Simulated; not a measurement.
# P, a composed functional: a self-consistent calculation at fixed positions

Program: an electronic-structure code (development build), plane waves with its own PAW datasets. The system is an isolated atom, molecule or cluster in a periodic box.

## Input

Lengths are in Å, energies in eV and positions fractional. Keys for the starting density, mixing and convergence are left out.

```yaml
crystal:
  lattice:
    - [7.750381, 0.0, 0.0]
    - [0.0, 7.750381, 0.0]
    - [0.0, 0.0, 7.750381]
  atoms:
    - { symbol: P, position: [0.5, 0.5, 0.5], spin: 3.0 }
kpoints:
  mp_grid: { grid: [1, 1, 1], shift: [0.0, 0.0, 0.0] }
magnetization:
  spin_polarized: true
scf:
  occupations: { method: methfessel_paxton, width: 0.0201 }
hamiltonian:
  pseudopotentials: { kind: paw }
  xc: { exchange: r2scan, correlation: pbe }
basis:
  ecutwfc: 500
```

## Result

- Free energy: -755.7027 eV per cell, -755.7027 eV per atom (its zero depends on the PAW datasets)
- Energy extrapolated to zero smearing: -755.7027 eV per cell
- Valence electrons: 5
- k-points at the start of the run: 1
- Spin: collinear
- Total spin moment of the cell: about 3.0 μB

Electrons near each atom are the smooth valence density's integral over a sphere (radii in Å: P 1.39). The spheres may overlap, only waves up to 11 Å⁻¹ are summed, and the values aren't ionic charges. The spin moments are the program's own, from other spheres that don't overlap.

| Atom | Electrons | Spin moment, μB |
|---|---|---|
| P 1 | 3.75 | 3.00 |

Long-wave Fourier components of the smooth valence density, as its integral over the cell times exp(-iG·r), in electrons:

| h k l | d, Å | Re | Im |
|---|---|---|---|
| 0 0 1 | 7.750 | -4.23 | 0.00 |
| 0 1 0 | 7.750 | -4.23 | 0.00 |
| 1 0 0 | 7.750 | -4.23 | 0.00 |
| 0 1 1 | 5.480 | 3.59 | 0.00 |
| 0 1 -1 | 5.480 | 3.59 | 0.00 |
| 1 0 1 | 5.480 | 3.59 | 0.00 |
| 1 0 -1 | 5.480 | 3.59 | 0.00 |
| 1 1 0 | 5.480 | 3.59 | 0.00 |
| 1 -1 0 | 5.480 | 3.59 | 0.00 |
| 1 1 1 | 4.475 | -3.05 | 0.00 |
| 1 1 -1 | 4.475 | -3.05 | 0.00 |
| 1 -1 1 | 4.475 | -3.05 | 0.00 |
| 1 -1 -1 | 4.475 | -3.05 | 0.00 |
| 0 0 2 | 3.875 | 2.59 | 0.00 |

This state isn't known to be the ground state.
